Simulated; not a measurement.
# B2Dy2Al3, a composed functional: a self-consistent calculation at fixed positions

Program: an electronic-structure code (development build), plane waves with its own PAW datasets. The cell is a known structure type with other elements put in, at an estimated volume. It was generated, and needn't be a real material.

## Input

Lengths are in Å, energies in eV and positions fractional. Keys for the starting density, mixing and convergence are left out.

```yaml
crystal:
  lattice:
    - [0.0, 3.877053, 0.0]
    - [4.881929, -1.938526, 0.0]
    - [1.212811, 0.0, -6.216211]
  atoms:
    - { symbol: B, position: [0.0934, 0.1868, 0.3604] }
    - { symbol: B, position: [0.9066, 0.8132, 0.6396] }
    - { symbol: Dy, position: [0.61948, 0.23896, 0.67799] }
    - { symbol: Dy, position: [0.38052, 0.76104, 0.32201] }
    - { symbol: Al, position: [0.0, 0.0, 0.0] }
    - { symbol: Al, position: [0.3055, 0.611, 0.8662] }
    - { symbol: Al, position: [0.6945, 0.389, 0.1338] }
kpoints:
  mp_grid: { grid: [5, 4, 3], shift: [0.0, 0.0, 0.0] }
magnetization:
  spin_polarized: false
scf:
  occupations: { method: tetrahedron }
hamiltonian:
  pseudopotentials: { kind: paw }
  xc: { exchange: r2scan, correlation: pbe }
basis:
  ecutwfc: 500
```

## Result

- Free energy: -23159.0228 eV per cell, -3308.4318 eV per atom (its zero depends on the PAW datasets)
- Valence electrons: 55
- k-points at the start of the run: 31
- Spin: not polarised

Electrons near each atom are the smooth valence density's integral over a sphere (radii in Å: B 1.15, Dy 1.40, Al 1.40). The spheres may overlap, only waves up to 11 Å⁻¹ are summed, and the values aren't ionic charges.

| Atom | Electrons |
|---|---|
| B 1 | 2.50 |
| B 2 | 2.50 |
| Dy 3 | 17.89 |
| Dy 4 | 17.89 |
| Al 5 | 2.14 |
| Al 6 | 2.18 |
| Al 7 | 2.18 |

Long-wave Fourier components of the smooth valence density, as its integral over the cell times exp(-iG·r), in electrons:

| h k l | d, Å | Re | Im |
|---|---|---|---|
| 0 0 1 | 6.216 | -13.7 | 0.00 |
| 0 1 0 | 4.792 | 3.14 | 0.00 |
| 0 1 1 | 4.204 | 21.4 | 0.00 |
| 1 0 0 | 3.594 | -17.4 | 0.00 |
| 1 -1 0 | 3.594 | -17.4 | 0.00 |
| 0 1 -1 | 3.486 | -23.4 | 0.00 |
| 1 0 1 | 3.213 | -9.50 | 0.00 |
| 1 -1 -1 | 3.213 | -9.49 | 0.00 |
| 0 0 2 | 3.108 | -16.1 | 0.00 |
| 1 0 -1 | 3.019 | 22.7 | 0.00 |
| 1 -1 1 | 3.019 | 22.7 | 0.00 |
| 0 1 2 | 2.871 | -17.9 | 0.00 |
| 1 1 0 | 2.465 | 13.3 | 0.00 |
| 1 -2 0 | 2.465 | 13.3 | 0.00 |

This state isn't known to be the ground state.
